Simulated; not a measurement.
# Cu2Mo2N2, BLYP: a self-consistent calculation at fixed positions

Program: an electronic-structure code (development build), plane waves with its own PAW datasets. The cell is a known structure type with other elements put in, at an estimated volume. It was generated, and needn't be a real material.

## Input

Lengths are in Å, energies in eV and positions fractional. Keys for the starting density, mixing and convergence are left out.

```yaml
crystal:
  lattice:
    - [1.43628687, 2.48771765, 0.0]
    - [-1.43628687, 2.48771765, 0.0]
    - [0.0, 0.0, 9.3940359]
  atoms:
    - { symbol: Cu, position: [0.0, 0.0, 4.0e-05] }
    - { symbol: Cu, position: [0.0, 0.0, 0.50004] }
    - { symbol: Mo, position: [0.3333, 0.3334, 0.2466] }
    - { symbol: Mo, position: [0.6666, 0.6667, 0.7466] }
    - { symbol: "N", position: [0.6667, 0.6666, 0.098] }
    - { symbol: "N", position: [0.3334, 0.3333, 0.598] }
kpoints:
  mp_grid: { grid: [7, 7, 2], shift: [0.0, 0.0, 0.5] }
magnetization:
  spin_polarized: false
scf:
  occupations: { method: fermi_dirac }
  lower_state_search: "off"
hamiltonian:
  pseudopotentials: { kind: paw }
  xc: blyp
basis:
  ecutwfc: 420
```

## Result

- Free energy: -23974.2782 eV per cell, -3995.7130 eV per atom (its zero depends on the PAW datasets)
- Energy extrapolated to zero smearing: -23974.2429 eV per cell
- Valence electrons: 76
- k-points at the start of the run: 28
- Spin: not polarised

Electrons near each atom are the smooth valence density's integral over a sphere (radii in Å: Cu 1.40, Mo 1.40, N 1.02). The spheres may overlap, only waves up to 11 Å⁻¹ are summed, and the values aren't ionic charges.

| Atom | Electrons |
|---|---|
| Cu 1 | 19.43 |
| Cu 2 | 19.43 |
| Mo 3 | 12.79 |
| Mo 4 | 12.79 |
| N 5 | 5.12 |
| N 6 | 5.12 |

Long-wave Fourier components of the smooth valence density, as its integral over the cell times exp(-iG·r), in electrons:

| h k l | d, Å | Re | Im |
|---|---|---|---|
| 0 0 2 | 4.697 | 15.0 | -8.84 |
| 0 1 0 | 2.488 | 17.5 | 0.00 |
| 1 0 0 | 2.488 | 17.5 | 0.00 |
| 1 1 0 | 2.488 | 17.5 | 0.00 |
| 0 1 1 | 2.405 | -7.35 | 3.59 |
| 0 1 -1 | 2.405 | 7.35 | 3.58 |
| 1 0 1 | 2.405 | -7.35 | 3.58 |
| 1 0 -1 | 2.405 | 7.35 | 3.59 |
| 1 1 1 | 2.405 | 7.35 | -3.58 |
| 1 1 -1 | 2.405 | -7.35 | -3.58 |
| 0 0 4 | 2.349 | 32.8 | -2.35 |
| 0 1 2 | 2.198 | 28.7 | 2.61 |
| 0 1 -2 | 2.198 | 28.7 | -2.61 |
| 1 0 2 | 2.198 | 28.7 | 2.61 |

This state isn't known to be the ground state.
